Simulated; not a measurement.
# CdCrF6, PBE +U: a self-consistent calculation at fixed positions

Program: an electronic-structure code (development build), plane waves with its own PAW datasets. The cell is strained, with displaced atoms. It was generated, and needn't be a real material.

## Input

Lengths are in Å, energies in eV and positions fractional. Keys for the starting density, mixing and convergence are left out.

```yaml
crystal:
  lattice:
    - [2.510574, 4.348378, -0.002004]
    - [-2.513018, 4.349789, -0.00478]
    - [0.003348, -2.902964, 4.582794]
  atoms:
    - { symbol: Cd, position: [0.466178, 0.507426, 0.512821] }
    - { symbol: Cr, position: [0.041206, 0.023456, 0.010224] }
    - { symbol: F, position: [0.188451, 0.596041, 0.728708] }
    - { symbol: F, position: [0.898733, 0.242671, 0.762706] }
    - { symbol: F, position: [0.656426, 0.910293, 0.759998] }
    - { symbol: F, position: [0.76623, 0.387575, 0.217548] }
    - { symbol: F, position: [0.03586, 0.769619, 0.202154] }
    - { symbol: F, position: [0.383476, 0.064628, 0.206317] }
kpoints:
  mp_grid: { grid: [4, 4, 4], shift: [0.5, 0.5, 0.0] }
magnetization:
  spin_polarized: true
scf:
  occupations: { method: cold, width: 0.0349 }
hamiltonian:
  pseudopotentials: { kind: paw }
  xc: pbe
  hubbard: { projectors: atomic, sites: [{ species: Cr, l: d, u_eff: 5.06 }] }
total_charge: 2
basis:
  ecutwfc: 420
```

## Result

- Free energy: -16485.3653 eV per cell, -2060.6707 eV per atom (its zero depends on the PAW datasets)
- Energy extrapolated to zero smearing: -16485.3655 eV per cell
- Valence electrons: 74
- k-points at the start of the run: 32
- Spin: collinear
- Total spin moment of the cell: about 0.0 μB

Electrons near each atom are the smooth valence density's integral over a sphere (radii in Å: Cd 1.40, Cr 1.40, F 0.96). The spheres may overlap, only waves up to 11 Å⁻¹ are summed, and the values aren't ionic charges. The spin moments are the program's own, from other spheres that don't overlap.

| Atom | Electrons | Spin moment, μB |
|---|---|---|
| Cd 1 | 18.57 | -0.14 |
| Cr 2 | 14.94 | 1.18 |
| F 3 | 6.58 | -0.25 |
| F 4 | 6.62 | -0.14 |
| F 5 | 6.51 | -0.35 |
| F 6 | 6.52 | -0.25 |
| F 7 | 6.49 | -0.31 |
| F 8 | 6.70 | -0.13 |

Eigenvalues of the Hubbard occupation matrices (spin up; spin down):

- Cr 2 3d: 0.56 0.57 0.59 0.65 0.94; 0.19 0.29 0.31 0.44 0.50

Long-wave Fourier components of the smooth valence density, as its integral over the cell times exp(-iG·r), in electrons:

| h k l | d, Å | Re | Im |
|---|---|---|---|
| 0 0 1 | 4.580 | -0.35 | 1.25 |
| 1 1 -1 | 4.148 | -0.72 | -7.92 |
| 1 0 0 | 4.147 | 0.85 | -2.29 |
| 0 1 0 | 4.146 | -3.15 | -0.49 |
| 0 1 -1 | 3.679 | 27.5 | 0.30 |
| 1 0 -1 | 3.675 | 26.8 | 1.68 |
| 1 1 0 | 3.672 | 23.3 | 0.93 |
| 1 1 -2 | 2.698 | 18.3 | 0.03 |
| 1 0 1 | 2.696 | 18.7 | 1.36 |
| 0 1 1 | 2.694 | 21.1 | -4.64 |
| 1 -1 0 | 2.512 | 6.57 | 1.17 |
| 1 2 -1 | 2.512 | 4.17 | -1.66 |
| 2 1 -1 | 2.510 | 3.96 | 1.70 |
| 0 1 -2 | 2.325 | -6.31 | -1.65 |

This state isn't known to be the ground state.
